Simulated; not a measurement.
# CoAlF5, PBEsol +U with spin-orbit coupling: a self-consistent calculation at fixed positions

Program: an electronic-structure code (development build), plane waves with its own PAW datasets. The cell is a known structure type with other elements put in, then strained and with its atoms displaced. It was generated, and needn't be a real material.

## Input

Lengths are in Å, energies in eV and positions fractional. Keys for the starting density, mixing and convergence are left out.

```yaml
crystal:
  lattice:
    - [-0.002728, -0.005553, 3.599206]
    - [3.746759, -3.080343, 1.801596]
    - [3.808907, 3.151506, -1.807293]
  atoms:
    - { symbol: Co, position: [0.004987, 0.001128, 0.001454], spin: 3, spin_axis: [0.32936, -0.94153, -0.071] }
    - { symbol: Al, position: [0.99924, 0.5007, 0.502985] }
    - { symbol: F, position: [0.004961, 0.74248, 0.749398] }
    - { symbol: F, position: [0.002581, 0.252272, 0.259853] }
    - { symbol: F, position: [0.505319, 0.496956, 0.502417] }
    - { symbol: F, position: [0.719099, 0.786296, 0.210536] }
    - { symbol: F, position: [0.278774, 0.218462, 0.786985] }
kpoints:
  mp_grid: { grid: [6, 4, 4], shift: [0.5, 0.5, 0.0] }
magnetization:
  noncollinear: true
  spin_orbit: true
scf:
  occupations: { method: fermi_dirac }
hamiltonian:
  pseudopotentials: { kind: paw_fr }
  xc: pbesol
  hubbard:
    projectors: all-electron-ortho-atomic
    sites: [{ species: Co, l: d, u_eff: 6.36 }]
basis:
  ecutwfc: 420
```

## Result

- Free energy: -9623.9173 eV per cell, -1374.8453 eV per atom (its zero depends on the PAW datasets)
- Energy extrapolated to zero smearing: -9623.9173 eV per cell
- Valence electrons: 55
- k-points at the start of the run: 96
- Spin: spinor wavefunctions
- Total spin moment of the cell: about (3.0, 0.1, -0.1) μB

Electrons near each atom are the smooth valence density's integral over a sphere (radii in Å: Co 1.39, Al 1.40, F 0.96). The spheres may overlap, only waves up to 11 Å⁻¹ are summed, and the values aren't ionic charges. The spin moments are the program's own, under a smooth weight round each atom that overlaps its neighbours', so an atom can show some of a neighbour's spin and they needn't add up to the total.

| Atom | Electrons | Spin moment (x, y, z), μB |
|---|---|---|
| Co 1 | 16.13 | 2.70, 0.10, -0.08 |
| Al 2 | 4.63 | 0.01, 0.00, 0.00 |
| F 3 | 6.76 | 0.15, 0.01, 0.00 |
| F 4 | 6.76 | 0.15, 0.01, 0.00 |
| F 5 | 6.82 | 0.00, 0.00, 0.00 |
| F 6 | 6.75 | 0.11, 0.00, 0.00 |
| F 7 | 6.76 | 0.10, 0.00, 0.00 |

Eigenvalues of the Hubbard occupation matrices (spin and orbital together):

- Co 1 3d: 0.03 0.04 0.08 0.99 1.00 1.00 1.00 1.00 1.00 1.00

Long-wave Fourier components of the smooth valence density, as its integral over the cell times exp(-iG·r), in electrons:

| h k l | d, Å | Re | Im |
|---|---|---|---|
| 0 0 1 | 4.850 | 9.44 | 0.03 |
| 0 1 0 | 4.760 | 9.11 | -0.27 |
| 0 1 1 | 3.777 | 20.3 | -0.15 |
| 1 0 -1 | 3.251 | 6.07 | -0.40 |
| 1 1 0 | 3.247 | 6.24 | -0.48 |
| 1 1 -1 | 3.120 | 15.6 | -0.06 |
| 0 1 -1 | 3.113 | 19.7 | 0.97 |
| 1 0 0 | 3.112 | 16.5 | -0.48 |
| 0 0 2 | 2.425 | -2.12 | 0.06 |
| 1 0 -2 | 2.418 | -5.94 | -0.42 |
| 1 1 1 | 2.412 | -5.21 | -0.04 |
| 1 2 0 | 2.393 | -5.39 | -0.55 |
| 1 -1 -1 | 2.392 | -4.64 | 0.10 |
| 0 2 0 | 2.380 | -2.28 | -0.03 |

This state isn't known to be the ground state.
